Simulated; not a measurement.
# Ho4Sn2S8, a composed functional: a self-consistent calculation at fixed positions

Program: an electronic-structure code (development build), plane waves with its own PAW datasets. The cell is a known structure type with other elements put in, at an estimated volume. It was generated, and needn't be a real material.

## Input

Lengths are in Å, energies in eV and positions fractional. Keys for the starting density, mixing and convergence are left out.

```yaml
crystal:
  lattice:
    - [-9.736633, 0.0, 0.0]
    - [0.0, -5.031293, 3.534348]
    - [0.0, 5.031293, 3.534348]
  atoms:
    - { symbol: Ho, position: [0.0, 0.20747, 0.20747] }
    - { symbol: Ho, position: [0.5, 0.20747, 0.20747] }
    - { symbol: Ho, position: [0.75, 0.47938, 0.85786] }
    - { symbol: Ho, position: [0.25, 0.85786, 0.47938] }
    - { symbol: Sn, position: [0.75, 0.90394, 0.45694] }
    - { symbol: Sn, position: [0.25, 0.45694, 0.90394] }
    - { symbol: S, position: [0.9438, 0.09856, 0.64564] }
    - { symbol: S, position: [0.0562, 0.64564, 0.09856] }
    - { symbol: S, position: [0.5562, 0.09856, 0.64564] }
    - { symbol: S, position: [0.4438, 0.64564, 0.09856] }
    - { symbol: S, position: [0.75, 0.5092, 0.3848] }
    - { symbol: S, position: [0.25, 0.3848, 0.5092] }
    - { symbol: S, position: [0.75, 0.9522, 0.0936] }
    - { symbol: S, position: [0.25, 0.0936, 0.9522] }
kpoints:
  mp_grid: { grid: [2, 3, 3], shift: [0.5, 0.5, 0.5] }
magnetization:
  spin_polarized: false
scf:
  occupations: { method: fermi_dirac }
  lower_state_search: "off"
hamiltonian:
  pseudopotentials: { kind: paw }
  xc: { exchange: { slater: 0.58, b88: 0.42 }, correlation: lda }
basis:
  ecutwfc: 420
```

## Result

- Free energy: -64039.8586 eV per cell, -4574.2756 eV per atom (its zero depends on the PAW datasets)
- Energy extrapolated to zero smearing: -64038.4305 eV per cell
- Valence electrons: 160
- k-points at the start of the run: 4
- Spin: not polarised

Electrons near each atom are the smooth valence density's integral over a sphere (radii in Å: Ho 1.40, Sn 1.40, S 1.32). The spheres may overlap, only waves up to 11 Å⁻¹ are summed, and the values aren't ionic charges.

| Atom | Electrons |
|---|---|
| Ho 1 | 18.92 |
| Ho 2 | 18.92 |
| Ho 3 | 18.92 |
| Ho 4 | 18.92 |
| Sn 5 | 12.66 |
| Sn 6 | 12.66 |
| S 7 | 5.39 |
| S 8 | 5.39 |
| S 9 | 5.39 |
| S 10 | 5.39 |
| S 11 | 5.43 |
| S 12 | 5.43 |
| S 13 | 5.47 |
| S 14 | 5.47 |

Long-wave Fourier components of the smooth valence density, as its integral over the cell times exp(-iG·r), in electrons:

| h k l | d, Å | Re | Im |
|---|---|---|---|
| 0 1 0 | 5.784 | 3.56 | -21.9 |
| 0 0 1 | 5.784 | 3.56 | -21.9 |
| 0 1 -1 | 5.031 | -16.5 | 0.00 |
| 1 0 1 | 4.973 | -3.76 | 4.46 |
| 1 0 -1 | 4.973 | 3.76 | 4.46 |
| 1 1 0 | 4.973 | 3.76 | -4.46 |
| 1 -1 0 | 4.973 | -3.76 | -4.46 |
| 2 0 0 | 4.868 | -26.1 | 0.00 |
| 1 1 -1 | 4.470 | -15.3 | 0.00 |
| 1 -1 1 | 4.470 | 15.3 | 0.00 |
| 2 0 1 | 3.725 | 16.1 | -38.4 |
| 2 0 -1 | 3.725 | 16.1 | 38.4 |
| 2 1 0 | 3.725 | 16.1 | -38.4 |
| 2 -1 0 | 3.725 | 16.1 | 38.4 |

This state isn't known to be the ground state.
